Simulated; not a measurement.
# Br8Ta2, PBE: a self-consistent calculation at fixed positions

Program: an electronic-structure code (development build), plane waves with its own PAW datasets. The cell is a slab in vacuum. It was generated, and needn't be a real material.

## Input

Lengths are in Å, energies in eV and positions fractional. Keys for the starting density, mixing and convergence are left out.

```yaml
crystal:
  lattice:
    - [12.600733, 0.0, 0.0]
    - [-0.610642, -7.012209, 0.0]
    - [0.0, 0.0, 17.66034452]
  atoms:
    - { symbol: Br, position: [0.913407, 0.163874, 0.44409317] }
    - { symbol: Br, position: [0.591618, 0.629855, 0.55498539] }
    - { symbol: Br, position: [0.098102, 0.568731, 0.55590683] }
    - { symbol: Br, position: [0.421674, 0.199133, 0.48440648] }
    - { symbol: Br, position: [0.845483, 0.655879, 0.46085246] }
    - { symbol: Br, position: [0.138775, 0.106639, 0.54674503] }
    - { symbol: Br, position: [0.627586, 0.090467, 0.5401261] }
    - { symbol: Br, position: [0.311164, 0.670789, 0.44777325] }
    - { symbol: Ta, position: [0.984119, 0.870665, 0.51598063] }
    - { symbol: Ta, position: [0.477497, 0.891622, 0.49413815] }
kpoints:
  mp_grid: { grid: [2, 3, 1], shift: [0.0, 0.5, 0.0] }
magnetization:
  spin_polarized: false
scf:
  occupations: { method: fermi_dirac }
hamiltonian:
  pseudopotentials: { kind: paw }
  xc: pbe
basis:
  ecutwfc: 420
efield:
  axis: 3
  dipole_correction: true
```

## Result

- Free energy: -42133.0171 eV per cell, -4213.3017 eV per atom (its zero depends on the PAW datasets)
- Energy extrapolated to zero smearing: -42132.8778 eV per cell
- Valence electrons: 82
- k-points at the start of the run: 4
- Spin: not polarised

Electrons near each atom are the smooth valence density's integral over a sphere (radii in Å: Br 1.40, Ta 1.40). The spheres may overlap, only waves up to 11 Å⁻¹ are summed, and the values aren't ionic charges.

| Atom | Electrons |
|---|---|
| Br 1 | 6.01 |
| Br 2 | 6.02 |
| Br 3 | 5.98 |
| Br 4 | 6.17 |
| Br 5 | 6.09 |
| Br 6 | 6.06 |
| Br 7 | 6.17 |
| Br 8 | 6.01 |
| Ta 9 | 10.81 |
| Ta 10 | 10.99 |

Long-wave Fourier components of the smooth valence density, as its integral over the cell times exp(-iG·r), in electrons:

| h k l | d, Å | Re | Im |
|---|---|---|---|
| 0 0 1 | 17.660 | -77.5 | 2.28 |
| 1 0 0 | 12.553 | 0.69 | -1.45 |
| 1 0 1 | 10.232 | 0.12 | 1.52 |
| 1 0 -1 | 10.232 | -0.69 | 1.17 |
| 0 0 2 | 8.830 | 65.2 | -4.00 |
| 1 0 2 | 7.222 | -1.44 | -1.57 |
| 1 0 -2 | 7.222 | -0.09 | -0.60 |
| 0 1 0 | 7.012 | 15.1 | 14.3 |
| 0 1 1 | 6.517 | -15.4 | -13.5 |
| 0 1 -1 | 6.517 | -14.5 | -13.9 |
| 1 -1 0 | 6.361 | -1.75 | 0.44 |
| 2 0 0 | 6.277 | 23.3 | 2.06 |
| 1 -1 1 | 5.985 | 3.27 | 1.87 |
| 1 -1 -1 | 5.985 | 0.07 | -1.70 |

This state isn't known to be the ground state.
